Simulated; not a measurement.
# CuO10Cl2, a composed functional: a self-consistent calculation at fixed positions

Program: an electronic-structure code (development build), plane waves with its own PAW datasets. The cell is a known structure type with other elements put in, then strained and with its atoms displaced. It was generated, and needn't be a real material.

## Input

Lengths are in Å, energies in eV and positions fractional. Keys for the starting density, mixing and convergence are left out.

```yaml
crystal:
  lattice:
    - [4.50098, 0.004725, -0.003164]
    - [1.80197, 4.925913, 0.070133]
    - [0.401091, 1.764051, 6.107007]
  atoms:
    - { symbol: Cu, position: [0.993828, 0.004762, 0.975086] }
    - { symbol: O, position: [0.303135, 0.283002, 0.305495] }
    - { symbol: O, position: [0.696557, 0.732101, 0.688135] }
    - { symbol: Cl, position: [0.370488, 0.328003, 0.782204] }
    - { symbol: Cl, position: [0.642939, 0.672834, 0.211358] }
    - { symbol: O, position: [0.778706, 0.411412, 0.307402] }
    - { symbol: O, position: [0.205053, 0.602557, 0.664775] }
    - { symbol: O, position: [0.313506, 0.707343, 0.172264] }
    - { symbol: O, position: [0.690147, 0.295086, 0.847235] }
    - { symbol: O, position: [0.240757, 0.221428, 0.998601] }
    - { symbol: O, position: [0.781576, 0.762858, 0.00536] }
    - { symbol: O, position: [0.390313, 0.110872, 0.661515] }
    - { symbol: O, position: [0.643461, 0.856936, 0.343898] }
kpoints:
  mp_grid: { grid: [4, 4, 3], shift: [0.0, 0.5, 0.0] }
magnetization:
  spin_polarized: false
scf:
  occupations: { method: fermi_dirac, width: 0.0181 }
  lower_state_search: "off"
hamiltonian:
  pseudopotentials: { kind: paw }
  xc:
    exchange: { pbe: { weight: 1.0, kappa: 1.189, mu: 0.2372 } }
    correlation: pbesol
basis:
  ecutwfc: 420
```

## Result

- Free energy: -14492.4084 eV per cell, -1114.8006 eV per atom (its zero depends on the PAW datasets)
- Energy extrapolated to zero smearing: -14492.4022 eV per cell
- Valence electrons: 93
- k-points at the start of the run: 24
- Spin: not polarised

Electrons near each atom are the smooth valence density's integral over a sphere (radii in Å: Cu 1.40, O 0.95, Cl 1.28). The spheres may overlap, only waves up to 11 Å⁻¹ are summed, and the values aren't ionic charges.

| Atom | Electrons |
|---|---|
| Cu 1 | 20.08 |
| O 2 | 5.23 |
| O 3 | 5.25 |
| Cl 4 | 10.63 |
| Cl 5 | 11.84 |
| O 6 | 6.31 |
| O 7 | 6.02 |
| O 8 | 6.00 |
| O 9 | 6.10 |
| O 10 | 5.94 |
| O 11 | 6.08 |
| O 12 | 5.74 |
| O 13 | 5.89 |

Long-wave Fourier components of the smooth valence density, as its integral over the cell times exp(-iG·r), in electrons:

| h k l | d, Å | Re | Im |
|---|---|---|---|
| 0 0 1 | 6.081 | 21.7 | 1.80 |
| 0 1 0 | 4.711 | 7.62 | 0.82 |
| 0 1 1 | 4.395 | 23.5 | 2.14 |
| 1 0 0 | 4.221 | -0.26 | 1.75 |
| 1 1 0 | 3.869 | -1.86 | 0.74 |
| 1 1 1 | 3.607 | 5.39 | 1.52 |
| 1 0 -1 | 3.540 | 13.4 | -0.84 |
| 1 0 1 | 3.400 | 20.5 | 3.19 |
| 0 1 -1 | 3.289 | 8.12 | -5.73 |
| 0 0 2 | 3.041 | -2.58 | 3.53 |
| 1 1 -1 | 3.004 | 25.8 | -2.52 |
| 0 1 2 | 2.981 | 35.7 | 3.64 |
| 1 -1 0 | 2.716 | 22.7 | -0.42 |
| 1 -1 -1 | 2.683 | 13.3 | -1.29 |

This state isn't known to be the ground state.
